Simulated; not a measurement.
# Se2EuRb, PBE: a self-consistent calculation at fixed positions

Program: an electronic-structure code (development build), plane waves with its own PAW datasets. The cell is a known structure type with other elements put in, then strained and with its atoms displaced. It was generated, and needn't be a real material.

## Input

Lengths are in Å, energies in eV and positions fractional. Keys for the starting density, mixing and convergence are left out.

```yaml
crystal:
  lattice:
    - [4.358232, -0.004903, 0.079142]
    - [-2.183362, 3.831615, 0.050468]
    - [-2.037155, 1.467191, 8.030981]
  atoms:
    - { symbol: Se, position: [0.245648, 0.787145, 0.690276] }
    - { symbol: Se, position: [0.749182, 0.160276, 0.33052] }
    - { symbol: Eu, position: [0.489382, 0.498153, 0.510476] }
    - { symbol: Rb, position: [0.960412, 0.944233, 0.984322] }
kpoints:
  mp_grid: { grid: [5, 5, 3], shift: [0.0, 0.0, 0.5] }
magnetization:
  spin_polarized: false
scf:
  occupations: { method: fermi_dirac }
  lower_state_search: "off"
hamiltonian:
  pseudopotentials: { kind: paw }
  xc: pbe
basis:
  ecutwfc: 420
```

## Result

- Free energy: -22971.6557 eV per cell, -5742.9139 eV per atom (its zero depends on the PAW datasets)
- Energy extrapolated to zero smearing: -22971.2413 eV per cell
- Valence electrons: 58
- k-points at the start of the run: 38
- Spin: not polarised

Electrons near each atom are the smooth valence density's integral over a sphere (radii in Å: Se 1.40, Eu 1.40, Rb 1.40). The spheres may overlap, only waves up to 11 Å⁻¹ are summed, and the values aren't ionic charges.

| Atom | Electrons |
|---|---|
| Se 1 | 15.10 |
| Se 2 | 15.08 |
| Eu 3 | 14.74 |
| Rb 4 | 7.46 |

Long-wave Fourier components of the smooth valence density, as its integral over the cell times exp(-iG·r), in electrons:

| h k l | d, Å | Re | Im |
|---|---|---|---|
| 0 0 1 | 8.030 | -20.5 | 2.61 |
| 0 0 2 | 4.015 | 0.97 | 1.67 |
| 1 0 0 | 3.766 | -5.92 | 0.54 |
| 0 1 0 | 3.751 | 3.20 | 3.31 |
| 1 -1 -1 | 3.741 | -5.30 | -2.48 |
| 0 1 1 | 3.697 | -8.61 | -0.81 |
| 1 -1 0 | 3.625 | -5.96 | 3.44 |
| 1 0 -1 | 3.552 | -6.06 | 0.41 |
| 1 0 1 | 3.283 | 35.6 | 0.56 |
| 1 -1 -2 | 3.197 | 34.6 | 0.20 |
| 0 1 -1 | 3.163 | 29.0 | 5.35 |
| 0 1 2 | 3.067 | 4.19 | 3.77 |
| 1 -1 1 | 2.991 | 10.6 | -3.43 |
| 1 0 -2 | 2.898 | 11.0 | 0.77 |

This state isn't known to be the ground state.
